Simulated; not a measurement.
# NdHg, a composed functional: a self-consistent calculation at fixed positions

Program: an electronic-structure code (development build), plane waves with its own PAW datasets. The cell is a known structure type with other elements put in, then strained and with its atoms displaced. It was generated, and needn't be a real material.

## Input

Lengths are in Å, energies in eV and positions fractional. Keys for the starting density, mixing and convergence are left out.

```yaml
crystal:
  lattice:
    - [3.822412, 0.066899, 0.061761]
    - [0.066899, 3.628669, -0.052728]
    - [0.061761, -0.052728, 3.624443]
  atoms:
    - { symbol: Nd, position: [0.543004, 0.443264, 0.504966] }
    - { symbol: Hg, position: [0.964723, 0.022514, 0.963064] }
kpoints:
  mp_grid: { grid: [5, 5, 5], shift: [0.5, 0.5, 0.5] }
magnetization:
  spin_polarized: false
scf:
  occupations: { method: fermi_dirac }
  lower_state_search: standard
hamiltonian:
  pseudopotentials: { kind: paw }
  xc: { exchange: r2scan, correlation: pbe }
basis:
  ecutwfc: 500
```

## Result

- Free energy: -21167.8483 eV per cell, -10583.9241 eV per atom (its zero depends on the PAW datasets)
- Energy extrapolated to zero smearing: -21167.6691 eV per cell
- Valence electrons: 34
- k-points at the start of the run: 63
- Spin: not polarised

Electrons near each atom are the smooth valence density's integral over a sphere (radii in Å: Nd 1.40, Hg 1.40). The spheres may overlap, only waves up to 11 Å⁻¹ are summed, and the values aren't ionic charges.

| Atom | Electrons |
|---|---|
| Nd 1 | 11.63 |
| Hg 2 | 18.82 |

Long-wave Fourier components of the smooth valence density, as the integral over the cell of the density times exp(-iG·r), in electrons:

| h k l | d, Å | Re | Im |
|---|---|---|---|
| 1 0 0 | 3.819 | 6.34 | 5.55 |
| 0 1 0 | 3.626 | 6.72 | -4.87 |
| 0 0 1 | 3.622 | 5.96 | 3.58 |
| 1 1 0 | 2.679 | 16.8 | 1.37 |
| 1 0 1 | 2.674 | 15.4 | 3.27 |
| 0 1 -1 | 2.602 | 15.1 | -1.96 |
| 1 0 -1 | 2.584 | 16.0 | -1.36 |
| 1 -1 0 | 2.583 | 14.4 | 0.77 |
| 0 1 1 | 2.525 | 15.4 | 2.58 |
| 1 1 1 | 2.155 | 4.30 | 2.43 |
| 1 1 -1 | 2.152 | 4.62 | -1.74 |
| 1 -1 1 | 2.148 | 3.99 | 7.19 |
| 1 -1 -1 | 2.060 | 5.05 | 3.04 |
| 2 0 0 | 1.909 | 8.80 | 1.65 |

This state isn't known to be the ground state. Spin polarisation was switched off, and a magnetic state may lie much lower.
